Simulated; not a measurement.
# Na2Os2, PBE with spin-orbit coupling: a self-consistent calculation at fixed positions

Program: an electronic-structure code (development build), plane waves with its own PAW datasets. The cell is a known structure type with other elements put in, at an estimated volume. It was generated, and needn't be a real material.

## Input

Lengths are in Å, energies in eV and positions fractional. Keys for the starting density, mixing and convergence are left out.

```yaml
crystal:
  lattice:
    - [0.0, 4.853712, 4.853712]
    - [2.426856, 0.0, 2.426856]
    - [2.426856, 2.426856, 0.0]
  atoms:
    - { symbol: Na, position: [0.0, 0.0, 0.0] }
    - { symbol: Na, position: [0.5, 0.0, 0.0] }
    - { symbol: Os, position: [0.25, 0.5, 0.5], spin: 2, spin_axis: [0.70711, 0.70711, 0.0] }
    - { symbol: Os, position: [0.75, 0.5, 0.5], spin: 2, spin_axis: [0.70711, 0.70711, 0.0] }
kpoints:
  mp_grid: { grid: [3, 6, 6], shift: [0.5, 0.0, 0.0] }
magnetization:
  noncollinear: true
  spin_orbit: true
scf:
  occupations: { method: fermi_dirac }
hamiltonian:
  pseudopotentials: { kind: paw_fr }
  xc: pbe
basis:
  ecutwfc: 420
```

## Result

- Free energy: -25787.6185 eV per cell, -6446.9046 eV per atom (its zero depends on the PAW datasets)
- Energy extrapolated to zero smearing: -25787.5538 eV per cell
- Valence electrons: 50
- k-points at the start of the run: 34
- Spin: spinor wavefunctions, with every site's spin moment under 0.01 μB

Electrons near each atom are the smooth valence density's integral over a sphere (radii in Å: Na 1.40, Os 1.40). The spheres may overlap, only waves up to 11 Å⁻¹ are summed, and the values aren't ionic charges.

| Atom | Electrons |
|---|---|
| Na 1 | 9.63 |
| Na 2 | 9.63 |
| Os 3 | 14.63 |
| Os 4 | 14.63 |

Long-wave Fourier components of the smooth valence density, as its integral over the cell times exp(-iG·r), in electrons:

| h k l | d, Å | Re | Im |
|---|---|---|---|
| 0 0 1 | 2.802 | -3.95 | 0.00 |
| 0 1 0 | 2.802 | -3.95 | 0.00 |
| 2 0 0 | 2.802 | -3.97 | 0.00 |
| 2 1 1 | 2.802 | -3.95 | 0.00 |
| 0 1 1 | 2.427 | 26.0 | 0.00 |
| 2 0 1 | 2.427 | 26.0 | 0.00 |
| 2 1 0 | 2.427 | 26.0 | 0.00 |
| 0 1 -1 | 1.716 | 16.8 | 0.00 |
| 2 0 -1 | 1.716 | 16.8 | 0.00 |
| 2 1 2 | 1.716 | 16.8 | 0.00 |
| 2 2 1 | 1.716 | 16.8 | 0.00 |
| 2 -1 0 | 1.716 | 16.8 | 0.00 |
| 4 1 1 | 1.716 | 16.8 | 0.00 |
| 0 1 2 | 1.463 | 2.86 | 0.00 |

This state isn't known to be the ground state.
